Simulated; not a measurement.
# Ca2Al4, a composed functional: a self-consistent calculation at fixed positions

Program: an electronic-structure code (development build), plane waves with its own PAW datasets. The cell is a crystal's, with a point defect. It was generated, and needn't be a real material.

## Input

Lengths are in Å, energies in eV and positions fractional. Keys for the starting density, mixing and convergence are left out.

```yaml
crystal:
  lattice:
    - [-0.011337, 3.962565, 3.93379]
    - [3.999377, -0.088988, 4.011441]
    - [4.010037, 4.050876, -0.099648]
  atoms:
    - { symbol: Ca, position: [0.156215, 0.122601, 0.101877] }
    - { symbol: Al, position: [0.860255, 0.876885, 0.827503] }
    - { symbol: Al, position: [0.472943, 0.490833, 0.507368] }
    - { symbol: Ca, position: [0.071652, 0.445637, 0.520275] }
    - { symbol: Al, position: [0.525375, 0.470114, 0.963306] }
    - { symbol: Al, position: [0.548689, 0.989068, 0.486103] }
kpoints:
  mp_grid: { grid: [4, 4, 4], shift: [0.0, 0.0, 0.0] }
magnetization:
  spin_polarized: false
scf:
  occupations: { method: tetrahedron }
  lower_state_search: "off"
hamiltonian:
  pseudopotentials: { kind: paw }
  xc: { exchange: b88, correlation: lda }
basis:
  ecutwfc: 420
```

## Result

- Free energy: -5895.9472 eV per cell, -982.6579 eV per atom (its zero depends on the PAW datasets)
- Valence electrons: 32
- k-points at the start of the run: 36
- Spin: not polarised

Electrons near each atom are the smooth valence density's integral over a sphere (radii in Å: Ca 1.40, Al 1.40). The spheres may overlap, only waves up to 11 Å⁻¹ are summed, and the values aren't ionic charges.

| Atom | Electrons |
|---|---|
| Ca 1 | 8.52 |
| Al 2 | 1.83 |
| Al 3 | 2.20 |
| Ca 4 | 8.91 |
| Al 5 | 2.05 |
| Al 6 | 2.09 |

Long-wave Fourier components of the smooth valence density, as the integral over the cell of the density times exp(-iG·r), in electrons:

| h k l | d, Å | Re | Im |
|---|---|---|---|
| 0 0 1 | 4.726 | -2.50 | -1.76 |
| 0 1 0 | 4.710 | -2.26 | -6.97 |
| 1 0 0 | 4.591 | 7.26 | -7.91 |
| 1 1 1 | 4.574 | 2.01 | -6.39 |
| 1 0 1 | 4.048 | -5.46 | -2.07 |
| 1 1 0 | 4.019 | -7.05 | -4.07 |
| 0 1 1 | 4.010 | 6.45 | -4.89 |
| 0 1 -1 | 2.917 | 10.3 | 1.75 |
| 1 -1 0 | 2.850 | 2.39 | 2.70 |
| 1 1 2 | 2.849 | -10.4 | 1.43 |
| 1 0 -1 | 2.847 | 0.80 | -0.09 |
| 1 2 1 | 2.831 | -10.6 | -0.75 |
| 2 1 1 | 2.792 | -1.76 | -1.95 |
| 1 0 2 | 2.468 | 0.28 | -6.72 |

This state isn't known to be the ground state.
